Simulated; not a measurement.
# Al2Cl2F8, PBE: a self-consistent calculation at fixed positions

Program: an electronic-structure code (development build), plane waves with its own PAW datasets. The cell is a known structure type with other elements put in, then strained and with its atoms displaced. It was generated, and needn't be a real material.

## Input

Lengths are in Å, energies in eV and positions fractional. Keys for the starting density, mixing and convergence are left out.

```yaml
crystal:
  lattice:
    - [4.832983, -0.029594, 0.033872]
    - [-0.029594, 4.801812, 0.001608]
    - [0.041353, 0.001964, 5.954361]
  atoms:
    - { symbol: Al, position: [0.027396, 0.019773, 0.997785] }
    - { symbol: Al, position: [0.500832, 0.476932, 0.007567] }
    - { symbol: Cl, position: [0.503404, 0.985705, 0.480543] }
    - { symbol: Cl, position: [0.002432, 0.495654, 0.507776] }
    - { symbol: F, position: [0.25559, 0.21778, 0.0253] }
    - { symbol: F, position: [0.8013, 0.344171, 0.02476] }
    - { symbol: F, position: [0.700611, 0.796555, 0.972951] }
    - { symbol: F, position: [0.216025, 0.712472, 0.99877] }
    - { symbol: F, position: [0.994008, 0.019634, 0.290838] }
    - { symbol: F, position: [0.50242, 0.471235, 0.728285] }
    - { symbol: F, position: [0.001395, 0.008359, 0.697607] }
    - { symbol: F, position: [0.51045, 0.474235, 0.275119] }
kpoints:
  mp_grid: { grid: [4, 4, 3], shift: [0.5, 0.0, 0.0] }
magnetization:
  spin_polarized: false
scf:
  occupations: { method: fermi_dirac }
  lower_state_search: "off"
hamiltonian:
  pseudopotentials: { kind: paw }
  xc: pbe
basis:
  ecutwfc: 420
```

## Result

- Free energy: -9699.7450 eV per cell, -808.3121 eV per atom (its zero depends on the PAW datasets)
- Energy extrapolated to zero smearing: -9699.5292 eV per cell
- Valence electrons: 76
- k-points at the start of the run: 24
- Spin: not polarised

Electrons near each atom are the smooth valence density's integral over a sphere (radii in Å: Al 1.40, Cl 1.28, F 0.96). The spheres may overlap, only waves up to 11 Å⁻¹ are summed, and the values aren't ionic charges.

| Atom | Electrons |
|---|---|
| Al 1 | 6.52 |
| Al 2 | 7.41 |
| Cl 3 | 5.71 |
| Cl 4 | 5.71 |
| F 5 | 7.00 |
| F 6 | 6.89 |
| F 7 | 6.80 |
| F 8 | 6.86 |
| F 9 | 6.66 |
| F 10 | 6.71 |
| F 11 | 6.64 |
| F 12 | 6.75 |

Long-wave Fourier components of the smooth valence density, as its integral over the cell times exp(-iG·r), in electrons:

| h k l | d, Å | Re | Im |
|---|---|---|---|
| 0 0 1 | 5.954 | 12.7 | -1.49 |
| 1 0 0 | 4.832 | 1.11 | 0.06 |
| 0 1 0 | 4.801 | -1.92 | -2.50 |
| 1 0 1 | 3.778 | -1.01 | -0.73 |
| 0 1 1 | 3.739 | -6.47 | 0.73 |
| 0 1 -1 | 3.736 | -0.51 | 1.05 |
| 1 0 -1 | 3.727 | -0.16 | -0.83 |
| 1 -1 0 | 3.427 | 15.4 | -0.31 |
| 1 1 0 | 3.385 | 13.7 | -2.94 |
| 1 -1 1 | 2.982 | 1.25 | 0.79 |
| 0 0 2 | 2.977 | 8.79 | -1.49 |
| 1 -1 -1 | 2.958 | 2.13 | -1.01 |
| 1 1 1 | 2.956 | -1.23 | -3.21 |
| 1 1 -1 | 2.930 | 1.40 | -2.23 |

This state isn't known to be the ground state.
